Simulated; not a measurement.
# CrNa5O6, r2SCAN: a self-consistent calculation at fixed positions

Program: an electronic-structure code (development build), plane waves with its own PAW datasets. The cell is a known structure type with other elements put in, at an estimated volume. It was generated, and needn't be a real material.

## Input

Lengths are in Å, energies in eV and positions fractional. Keys for the starting density, mixing and convergence are left out.

```yaml
crystal:
  lattice:
    - [2.89945579, 4.97209598, 0.0]
    - [2.89945579, -4.97209598, 0.0]
    - [2.02734701, 0.0, -5.35696352]
  atoms:
    - { symbol: Cr, position: [0.0, 0.0, 0.0] }
    - { symbol: Na, position: [0.66445, 0.33555, 0.0] }
    - { symbol: Na, position: [0.33555, 0.66445, 0.0] }
    - { symbol: Na, position: [0.5, 0.5, 0.5] }
    - { symbol: Na, position: [0.83044, 0.16956, 0.5] }
    - { symbol: Na, position: [0.16956, 0.83044, 0.5] }
    - { symbol: O, position: [0.62552, 0.91712, 0.21598] }
    - { symbol: O, position: [0.08288, 0.37448, 0.78402] }
    - { symbol: O, position: [0.37448, 0.08288, 0.78402] }
    - { symbol: O, position: [0.91712, 0.62552, 0.21598] }
    - { symbol: O, position: [0.76669, 0.76669, 0.79764] }
    - { symbol: O, position: [0.23331, 0.23331, 0.20236] }
kpoints:
  mp_grid: { grid: [4, 4, 4], shift: [0.0, 0.0, 0.0] }
magnetization:
  spin_polarized: false
scf:
  occupations: { method: fermi_dirac, width: 0.0265 }
  lower_state_search: "off"
hamiltonian:
  pseudopotentials: { kind: paw }
  xc: r2scan
basis:
  ecutwfc: 500
```

## Result

- Free energy: -14237.7152 eV per cell, -1186.4763 eV per atom (its zero depends on the PAW datasets)
- Energy extrapolated to zero smearing: -14237.6918 eV per cell
- Valence electrons: 95
- k-points at the start of the run: 24
- Spin: not polarised

Electrons near each atom are the smooth valence density's integral over a sphere (radii in Å: Cr 1.40, Na 1.40, O 0.95). The spheres may overlap, only waves up to 11 Å⁻¹ are summed, and the values aren't ionic charges.

| Atom | Electrons |
|---|---|
| Cr 1 | 13.39 |
| Na 2 | 8.55 |
| Na 3 | 8.55 |
| Na 4 | 8.44 |
| Na 5 | 8.33 |
| Na 6 | 8.33 |
| O 7 | 5.53 |
| O 8 | 5.53 |
| O 9 | 5.53 |
| O 10 | 5.53 |
| O 11 | 5.52 |
| O 12 | 5.52 |

Long-wave Fourier components of the smooth valence density, as its integral over the cell times exp(-iG·r), in electrons:

| h k l | d, Å | Re | Im |
|---|---|---|---|
| 0 0 1 | 5.357 | 12.1 | 0.00 |
| 1 -1 0 | 4.972 | 8.99 | 0.00 |
| 0 1 0 | 4.761 | 6.11 | 0.00 |
| 1 0 0 | 4.761 | 6.11 | 0.00 |
| 0 1 1 | 4.280 | 6.56 | 0.00 |
| 1 0 1 | 4.280 | 6.56 | 0.00 |
| 1 -1 1 | 3.644 | 5.51 | 0.00 |
| 1 -1 -1 | 3.644 | 5.51 | 0.00 |
| 0 1 -1 | 3.111 | 0.93 | 0.00 |
| 1 0 -1 | 3.111 | 0.93 | 0.00 |
| 1 1 1 | 2.862 | -1.09 | 0.00 |
| 1 -2 0 | 2.828 | 0.94 | 0.00 |
| 2 -1 0 | 2.828 | 0.94 | 0.00 |
| 0 1 2 | 2.724 | -0.84 | 0.00 |

This state isn't known to be the ground state.
